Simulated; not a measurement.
# Ta4Sb4, a composed functional: a self-consistent calculation at fixed positions

Program: an electronic-structure code (development build), plane waves with its own PAW datasets. The cell is a known structure type with other elements put in, then strained and with its atoms displaced. It was generated, and needn't be a real material.

## Input

Lengths are in Å, energies in eV and positions fractional. Keys for the starting density, mixing and convergence are left out.

```yaml
crystal:
  lattice:
    - [3.875152, 0.047843, 0.051473]
    - [-1.896143, 3.443975, -0.049359]
    - [0.172163, -0.091235, 13.341678]
  atoms:
    - { symbol: Ta, position: [0.323003, 0.678514, 0.126888] }
    - { symbol: Ta, position: [0.694874, 0.385902, 0.629041] }
    - { symbol: Ta, position: [0.336612, 0.672764, 0.378783] }
    - { symbol: Ta, position: [0.650585, 0.286651, 0.877364] }
    - { symbol: Sb, position: [0.965114, 0.991403, 0.994337] }
    - { symbol: Sb, position: [0.955861, 0.964458, 0.501645] }
    - { symbol: Sb, position: [0.69943, 0.352421, 0.239931] }
    - { symbol: Sb, position: [0.329911, 0.688804, 0.745527] }
kpoints:
  mp_grid: { grid: [3, 3, 1], shift: [0, 0, 0] }
magnetization:
  spin_polarized: false
scf:
  occupations: { method: fermi_dirac }
hamiltonian:
  pseudopotentials: { kind: paw }
  xc: { preset: r2scan0, exx: 0.313 }
basis:
  ecutwfc: 500
```

## Result

The hybrid ran on the mesh above. Its free energy and density were then corrected to a 5×5×2 mesh, by adding the change that an r2SCAN run showed between the two meshes.

- Free energy: -65747.5023 eV per cell, -8218.4378 eV per atom (its zero depends on the PAW datasets)
- Valence electrons: 112
- k-points at the start of the run: 5
- Spin: not polarised

Electrons near each atom are the smooth valence density's integral over a sphere (radii in Å: Ta 1.40, Sb 1.40). The spheres may overlap, only waves up to 11 Å⁻¹ are summed, and the values aren't ionic charges.

| Atom | Electrons |
|---|---|
| Ta 1 | 11.10 |
| Ta 2 | 11.14 |
| Ta 3 | 10.98 |
| Ta 4 | 11.09 |
| Sb 5 | 13.47 |
| Sb 6 | 13.48 |
| Sb 7 | 13.42 |
| Sb 8 | 13.45 |

Long-wave Fourier components of the smooth valence density, as its integral over the cell times exp(-iG·r), in electrons:

| h k l | d, Å | Re | Im |
|---|---|---|---|
| 0 0 1 | 13.337 | 0.55 | 0.89 |
| 0 0 2 | 6.669 | 0.02 | -1.76 |
| 0 0 3 | 4.446 | -1.22 | 0.99 |
| 0 1 0 | 3.467 | -4.29 | 5.22 |
| 1 0 0 | 3.417 | -2.77 | 5.60 |
| 0 1 -1 | 3.367 | 1.93 | -6.46 |
| 1 -1 0 | 3.347 | -8.15 | 1.36 |
| 0 1 1 | 3.344 | 3.75 | -2.30 |
| 0 0 4 | 3.334 | 9.35 | 6.84 |
| 1 0 1 | 3.324 | -1.40 | -1.34 |
| 1 0 -1 | 3.297 | -0.30 | 0.75 |
| 1 -1 1 | 3.269 | -0.69 | 1.02 |
| 1 -1 -1 | 3.224 | -3.86 | 0.22 |
| 0 1 -2 | 3.094 | 25.1 | -3.27 |

This state isn't known to be the ground state.
